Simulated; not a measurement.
# GeBaP2O8, a composed functional: a self-consistent calculation at fixed positions

Program: an electronic-structure code (development build), plane waves with its own PAW datasets. The cell is disordered. It was generated, and needn't be a real material.

## Input

Lengths are in Å, energies in eV and positions fractional. Keys for the starting density, mixing and convergence are left out.

```yaml
crystal:
  lattice:
    - [6.45781, -0.354478, 0.101145]
    - [-1.086369, 5.770785, -0.815434]
    - [0.927153, -0.269856, 4.427407]
  atoms:
    - { symbol: Ge, position: [0.272325, 0.366539, 0.254317] }
    - { symbol: Ba, position: [0.084916, 0.791462, 0.100333] }
    - { symbol: P, position: [0.662495, 0.411707, 0.311412] }
    - { symbol: P, position: [0.688834, 0.761139, 0.755596] }
    - { symbol: O, position: [0.941034, 0.427596, 0.518038] }
    - { symbol: O, position: [0.396433, 0.205296, 0.590912] }
    - { symbol: O, position: [0.525272, 0.706295, 0.220469] }
    - { symbol: O, position: [0.527343, 0.08779, 0.011192] }
    - { symbol: O, position: [0.011468, 0.171353, 0.639621] }
    - { symbol: O, position: [0.953037, 0.272026, 0.075923] }
    - { symbol: O, position: [0.450672, 0.905753, 0.605465] }
    - { symbol: O, position: [0.712365, 0.135014, 0.624087] }
kpoints:
  mp_grid: { grid: [3, 3, 4], shift: [0.5, 0.5, 0.0] }
magnetization:
  spin_polarized: false
scf:
  occupations: { method: gaussian, width: 0.0104 }
  lower_state_search: "off"
hamiltonian:
  pseudopotentials: { kind: paw }
  xc:
    exchange: { pbe: { weight: 1.0, kappa: 0.792, mu: 0.1258 } }
    correlation: lyp
basis:
  ecutwfc: 420
```

## Result

- Free energy: -16034.7347 eV per cell, -1336.2279 eV per atom (its zero depends on the PAW datasets)
- Energy extrapolated to zero smearing: -16034.7340 eV per cell
- Valence electrons: 82
- k-points at the start of the run: 19
- Spin: not polarised

Electrons near each atom are the smooth valence density's integral over a sphere (radii in Å: Ge 1.40, Ba 1.40, P 1.39, O 0.95). The spheres may overlap, only waves up to 11 Å⁻¹ are summed, and the values aren't ionic charges.

| Atom | Electrons |
|---|---|
| Ge 1 | 12.63 |
| Ba 2 | 7.32 |
| P 3 | 4.26 |
| P 4 | 4.06 |
| O 5 | 5.42 |
| O 6 | 5.35 |
| O 7 | 5.41 |
| O 8 | 5.37 |
| O 9 | 5.31 |
| O 10 | 5.36 |
| O 11 | 5.34 |
| O 12 | 5.27 |

Long-wave Fourier components of the smooth valence density, as the integral over the cell of the density times exp(-iG·r), in electrons:

| h k l | d, Å | Re | Im |
|---|---|---|---|
| 1 0 0 | 6.182 | -4.80 | -3.90 |
| 0 1 0 | 5.656 | 0.65 | -17.3 |
| 1 -1 0 | 4.656 | -4.21 | 10.3 |
| 0 0 1 | 4.340 | -6.48 | -8.08 |
| 1 0 1 | 3.892 | -9.30 | -0.64 |
| 1 1 0 | 3.815 | -11.6 | -1.75 |
| 0 1 -1 | 3.803 | 1.18 | -8.73 |
| 1 -1 1 | 3.759 | 4.32 | -11.8 |
| 1 0 -1 | 3.288 | 12.4 | -2.01 |
| 0 1 1 | 3.169 | 1.79 | 21.3 |
| 2 0 0 | 3.091 | 10.9 | 3.71 |
| 2 -1 0 | 2.970 | -1.31 | -7.89 |
| 1 1 -1 | 2.889 | -0.05 | 2.91 |
| 1 1 1 | 2.842 | 7.85 | 4.63 |

This state isn't known to be the ground state.
